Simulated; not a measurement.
# SiLiGa, a composed functional: a self-consistent calculation at fixed positions

Program: an electronic-structure code (development build), plane waves with its own PAW datasets. The cell matches entry 1522611 of the Crystallography Open Database, at 1.049 times its volume per atom.

## Input

Lengths are in Å, energies in eV and positions fractional. Keys for the starting density, mixing and convergence are left out.

```yaml
crystal:
  lattice:
    - [0.0, 3.094448, 3.094448]
    - [3.094448, 0.0, 3.094448]
    - [3.094448, 3.094448, 0.0]
  atoms:
    - { symbol: Si, position: [0.5, 0.5, 0.5] }
    - { symbol: Li, position: [0.0, 0.0, 0.0] }
    - { symbol: Ga, position: [0.25, 0.25, 0.25] }
kpoints:
  mp_grid: { grid: [5, 5, 5], shift: [0.0, 0.0, 0.0] }
magnetization:
  spin_polarized: false
scf:
  occupations: { method: fermi_dirac, width: 0.0751 }
  lower_state_search: "off"
hamiltonian:
  pseudopotentials: { kind: paw }
  xc: { exchange: { slater: 0.43, rpw86: 0.57 }, correlation: pbesol }
basis:
  ecutwfc: 420
```

## Result

- Free energy: -4589.2563 eV per cell, -1529.7521 eV per atom (its zero depends on the PAW datasets)
- Energy extrapolated to zero smearing: -4589.2519 eV per cell
- Valence electrons: 20
- k-points at the start of the run: 10
- Spin: not polarised

Electrons near each atom are the smooth valence density's integral over a sphere (radii in Å: Si 1.40, Li 1.40, Ga 1.40). The spheres may overlap, only waves up to 11 Å⁻¹ are summed, and the values aren't ionic charges.

| Atom | Electrons |
|---|---|
| Si 1 | 3.01 |
| Li 2 | 2.58 |
| Ga 3 | 12.08 |

Long-wave Fourier components of the smooth valence density, as its integral over the cell times exp(-iG·r), in electrons:

| h k l | d, Å | Re | Im |
|---|---|---|---|
| 0 0 1 | 3.573 | 0.37 | -9.93 |
| 0 1 0 | 3.573 | 0.37 | -9.93 |
| 1 0 0 | 3.573 | 0.37 | -9.93 |
| 1 1 1 | 3.573 | 0.37 | 9.93 |
| 0 1 1 | 3.094 | -6.26 | 0.00 |
| 1 0 1 | 3.094 | -6.26 | 0.00 |
| 1 1 0 | 3.094 | -6.26 | 0.00 |
| 0 1 -1 | 2.188 | 9.10 | 0.00 |
| 1 0 -1 | 2.188 | 9.10 | 0.00 |
| 1 1 2 | 2.188 | 9.10 | 0.00 |
| 1 -1 0 | 2.188 | 9.10 | 0.00 |
| 1 2 1 | 2.188 | 9.10 | 0.00 |
| 2 1 1 | 2.188 | 9.10 | 0.00 |
| 0 1 2 | 1.866 | 1.54 | 6.47 |

This state isn't known to be the ground state.
